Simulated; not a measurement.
# Sb2Pd2, PBE: a self-consistent calculation at fixed positions

Program: an electronic-structure code (development build), plane waves with its own PAW datasets. The cell is strained, with displaced atoms. It was generated, and needn't be a real material.

## Input

Lengths are in Å, energies in eV and positions fractional. Keys for the starting density, mixing and convergence are left out.

```yaml
crystal:
  lattice:
    - [1.996661, 3.485288, 0.038445]
    - [-1.972465, 3.471319, 0.025282]
    - [0.018058, 0.050477, 5.486471]
  atoms:
    - { symbol: Sb, position: [0.367924, 0.298755, 0.248378] }
    - { symbol: Sb, position: [0.661786, 0.655381, 0.738224] }
    - { symbol: Pd, position: [0.009558, 0.984253, 0.987244] }
    - { symbol: Pd, position: [0.981528, 0.002627, 0.495373] }
kpoints:
  mp_grid: { grid: [5, 5, 4], shift: [0.0, 0.0, 0.5] }
magnetization:
  spin_polarized: false
scf:
  occupations: { method: fermi_dirac, width: 0.0537 }
  lower_state_search: "off"
hamiltonian:
  pseudopotentials: { kind: paw }
  xc: pbe
basis:
  ecutwfc: 420
```

## Result

- Free energy: -26915.8572 eV per cell, -6728.9643 eV per atom (its zero depends on the PAW datasets)
- Energy extrapolated to zero smearing: -26915.8480 eV per cell
- Valence electrons: 66
- k-points at the start of the run: 50
- Spin: not polarised

Electrons near each atom are the smooth valence density's integral over a sphere (radii in Å: Sb 1.40, Pd 1.40). The spheres may overlap, only waves up to 11 Å⁻¹ are summed, and the values aren't ionic charges.

| Atom | Electrons |
|---|---|
| Sb 1 | 13.24 |
| Sb 2 | 13.25 |
| Pd 3 | 17.59 |
| Pd 4 | 17.66 |

Long-wave Fourier components of the smooth valence density, as its integral over the cell times exp(-iG·r), in electrons:

| h k l | d, Å | Re | Im |
|---|---|---|---|
| 0 0 1 | 5.486 | -0.83 | 0.77 |
| 1 1 0 | 3.478 | 16.8 | 1.33 |
| 1 0 0 | 3.458 | 13.8 | 1.84 |
| 0 1 0 | 3.437 | 17.1 | -0.18 |
| 1 1 1 | 2.962 | 15.8 | 1.35 |
| 1 0 1 | 2.945 | -13.4 | -0.76 |
| 0 1 1 | 2.917 | -15.2 | -0.93 |
| 1 1 -1 | 2.913 | -15.1 | -1.41 |
| 0 1 -1 | 2.908 | 15.7 | 2.34 |
| 1 0 -1 | 2.906 | 13.8 | -4.49 |
| 0 0 2 | 2.743 | 5.19 | 0.98 |
| 1 1 2 | 2.173 | 21.4 | 3.65 |
| 1 0 2 | 2.164 | 24.7 | 2.19 |
| 0 1 2 | 2.147 | 22.2 | 3.85 |

This state isn't known to be the ground state.
